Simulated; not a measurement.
# Ag2Tb, r2SCAN +U: a self-consistent calculation at fixed positions

Program: an electronic-structure code (development build), plane waves with its own PAW datasets. The cell is strained, with displaced atoms. It was generated, and needn't be a real material.

## Input

Lengths are in Å, energies in eV and positions fractional. Keys for the starting density, mixing and convergence are left out.

```yaml
crystal:
  lattice:
    - [0.008499, 3.766549, -0.060086]
    - [3.837053, 0.008499, -0.073186]
    - [2.014047, 1.962457, -4.710428]
  atoms:
    - { symbol: Ag, position: [0.411774, 0.312892, 0.336722], spin: 0.0 }
    - { symbol: Ag, position: [0.676624, 0.756971, 0.631001], spin: 0.0 }
    - { symbol: Tb, position: [0.056468, 0.963857, 0.046769], spin: 6.0 }
kpoints:
  mp_grid: { grid: [5, 5, 4], shift: [0.0, 0.5, 0.0] }
magnetization:
  spin_polarized: true
scf:
  occupations: { method: fermi_dirac }
  lower_state_search: full
hamiltonian:
  pseudopotentials: { kind: paw }
  xc: r2scan
  hubbard:
    projectors: all-electron-ortho-atomic
    sites: [{ species: Tb, l: f, u_eff: 5.61 }]
basis:
  ecutwfc: 500
```

## Result

- Free energy: -25164.8960 eV per cell, -8388.2987 eV per atom (its zero depends on the PAW datasets)
- Energy extrapolated to zero smearing: -25164.8758 eV per cell
- Valence electrons: 57
- k-points at the start of the run: 51
- Spin: collinear
- Total spin moment of the cell: about 6.2 μB

Electrons near each atom are the smooth valence density's integral over a sphere (radii in Å: Ag 1.40, Tb 1.40). The spheres may overlap, only waves up to 11 Å⁻¹ are summed, and the values aren't ionic charges. The spin moments are the program's own, from other spheres that don't overlap.

| Atom | Electrons | Spin moment, μB |
|---|---|---|
| Ag 1 | 18.20 | -0.01 |
| Ag 2 | 18.15 | -0.01 |
| Tb 3 | 16.67 | 6.08 |

Eigenvalues of the Hubbard occupation matrices (spin up; spin down):

- Tb 3 4f: 1.00 1.00 1.00 1.00 1.00 1.00 1.00; 0.00 0.00 0.00 0.00 0.00 0.01 1.00

Long-wave Fourier components of the smooth valence density, as its integral over the cell times exp(-iG·r), in electrons:

| h k l | d, Å | Re | Im |
|---|---|---|---|
| 0 0 1 | 4.639 | -4.83 | -6.24 |
| 0 1 1 | 3.593 | -6.30 | 1.41 |
| 1 0 1 | 3.528 | 5.08 | -6.83 |
| 0 1 0 | 3.497 | 7.60 | 3.94 |
| 1 0 0 | 3.451 | -6.17 | 0.76 |
| 1 1 1 | 2.691 | 30.9 | -13.2 |
| 1 -1 0 | 2.682 | 28.2 | -6.84 |
| 0 1 2 | 2.454 | 30.0 | -3.69 |
| 1 0 2 | 2.428 | 24.3 | -9.06 |
| 1 1 2 | 2.380 | -4.57 | -2.62 |
| 0 1 -1 | 2.363 | 25.2 | -1.15 |
| 1 0 -1 | 2.353 | 27.9 | -8.07 |
| 1 -1 -1 | 2.326 | 7.14 | -2.35 |
| 0 0 2 | 2.320 | 2.14 | -6.20 |

This state isn't known to be the ground state. An open f shell has many self-consistent states, and a run often ends in a higher one.
